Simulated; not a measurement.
# NdGa2, ωPBEh: a self-consistent calculation at fixed positions

Program: an electronic-structure code (development build), plane waves with its own PAW datasets. The cell is strained, with displaced atoms. It was generated, and needn't be a real material.

## Input

Lengths are in Å, energies in eV and positions fractional. Keys for the starting density, mixing and convergence are left out.

```yaml
crystal:
  lattice:
    - [4.361076, -0.009879, -0.019059]
    - [-2.189094, 3.789113, 0.004862]
    - [-0.019059, -0.005389, 4.377985]
  atoms:
    - { symbol: Nd, position: [0.980778, 0.000775, 0.984142], spin: 3.0 }
    - { symbol: Ga, position: [0.338596, 0.692735, 0.503294] }
    - { symbol: Ga, position: [0.632402, 0.308591, 0.521313] }
kpoints:
  mp_grid: { grid: [3, 3, 3], shift: [0, 0, 0] }
magnetization:
  spin_polarized: true
scf:
  occupations: { method: fermi_dirac }
hamiltonian:
  pseudopotentials: { kind: paw }
  xc: wpbeh
basis:
  ecutwfc: 420
```

## Result

The hybrid ran on the mesh above. Its free energy and density were then corrected to a 5×5×4 mesh, by adding the change that a PBE run showed between the two meshes.

- Free energy: -14897.4767 eV per cell, -4965.8256 eV per atom (its zero depends on the PAW datasets)
- Valence electrons: 40
- k-points at the start of the run: 14
- Spin: collinear
- Total spin moment of the cell: about 3.3 μB

Electrons near each atom are the smooth valence density's integral over a sphere (radii in Å: Nd 1.40, Ga 1.40). The spheres may overlap, only waves up to 11 Å⁻¹ are summed, and the values aren't ionic charges. The spin moments are the program's own, from other spheres that don't overlap.

| Atom | Electrons | Spin moment, μB |
|---|---|---|
| Nd 1 | 11.37 | 3.17 |
| Ga 2 | 12.18 | 0.00 |
| Ga 3 | 12.19 | 0.00 |

Long-wave Fourier components of the smooth valence density, as its integral over the cell times exp(-iG·r), in electrons:

| h k l | d, Å | Re | Im |
|---|---|---|---|
| 0 0 1 | 4.378 | -12.1 | 2.61 |
| 1 -1 0 | 3.786 | -2.62 | 0.00 |
| 0 1 0 | 3.784 | 0.98 | -0.01 |
| 1 0 0 | 3.771 | -4.12 | -0.13 |
| 1 -1 -1 | 2.873 | 14.5 | 1.62 |
| 1 0 -1 | 2.870 | 17.4 | 2.06 |
| 0 1 -1 | 2.866 | 11.4 | -0.24 |
| 0 1 1 | 2.859 | 13.2 | -0.02 |
| 1 -1 1 | 2.855 | 16.1 | 1.52 |
| 1 0 1 | 2.845 | 15.7 | 1.44 |
| 0 0 2 | 2.189 | 18.3 | -1.50 |
| 1 -2 0 | 2.188 | 18.2 | 1.94 |
| 2 -1 0 | 2.180 | 18.2 | 3.66 |
| 1 1 0 | 2.179 | 17.9 | 1.67 |

This state isn't known to be the ground state. A hybrid can settle in a wrong state on a partly filled d or f shell, so these values are doubtful.
